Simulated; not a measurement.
# Mn2Sc2As2, PBE0: a self-consistent calculation at fixed positions

Program: an electronic-structure code (development build), plane waves with its own PAW datasets. The cell is a known structure type with other elements put in, at an estimated volume. It was generated, and needn't be a real material.

## Input

Lengths are in Å, energies in eV and positions fractional. Keys for the starting density, mixing and convergence are left out.

```yaml
crystal:
  lattice:
    - [3.901676, 0.0, 0.0]
    - [0.0, 3.901676, 0.0]
    - [0.0, 0.0, 6.795961]
  atoms:
    - { symbol: Mn, position: [0.0, 0.5, 0.351] }
    - { symbol: Mn, position: [0.5, 0.0, 0.649] }
    - { symbol: Sc, position: [0.0, 0.0, 0.0] }
    - { symbol: Sc, position: [0.5, 0.5, 0.0] }
    - { symbol: As, position: [0.0, 0.5, 0.727] }
    - { symbol: As, position: [0.5, 0.0, 0.273] }
kpoints:
  mp_grid: { grid: [3, 3, 2], shift: [0, 0, 0] }
magnetization:
  spin_polarized: false
scf:
  occupations: { method: fermi_dirac, width: 0.0838 }
hamiltonian:
  pseudopotentials: { kind: paw }
  xc: pbe0
basis:
  ecutwfc: 420
```

## Result

The hybrid ran on the mesh above. Its free energy and density were then corrected to a 5×5×3 mesh, by adding the change that a PBE run showed between the two meshes.

- Free energy: -21779.8781 eV per cell, -3629.9797 eV per atom (its zero depends on the PAW datasets)
- Valence electrons: 82
- k-points at the start of the run: 6
- Spin: not polarised

Electrons near each atom are the smooth valence density's integral over a sphere (radii in Å: Mn 1.40, Sc 1.40, As 1.40). The spheres may overlap, only waves up to 11 Å⁻¹ are summed, and the values aren't ionic charges.

| Atom | Electrons |
|---|---|
| Mn 1 | 14.15 |
| Mn 2 | 14.15 |
| Sc 3 | 9.86 |
| Sc 4 | 9.86 |
| As 5 | 14.31 |
| As 6 | 14.31 |

Long-wave Fourier components of the smooth valence density, as its integral over the cell times exp(-iG·r), in electrons:

| h k l | d, Å | Re | Im |
|---|---|---|---|
| 0 0 1 | 6.796 | -1.03 | 0.00 |
| 0 0 2 | 3.398 | -13.6 | 0.00 |
| 0 1 1 | 3.384 | 0.00 | -3.43 |
| 0 1 -1 | 3.384 | 0.00 | 3.43 |
| 1 0 1 | 3.384 | 0.00 | 3.43 |
| 1 0 -1 | 3.384 | 0.00 | -3.43 |
| 1 1 0 | 2.759 | -27.1 | 0.00 |
| 1 -1 0 | 2.759 | -27.1 | 0.00 |
| 0 1 2 | 2.562 | 0.00 | -12.6 |
| 0 1 -2 | 2.562 | 0.00 | 12.6 |
| 1 0 2 | 2.562 | 0.00 | 12.6 |
| 1 0 -2 | 2.562 | 0.00 | -12.6 |
| 1 1 1 | 2.556 | 24.3 | 0.00 |
| 1 1 -1 | 2.556 | 24.3 | 0.00 |

This state isn't known to be the ground state.
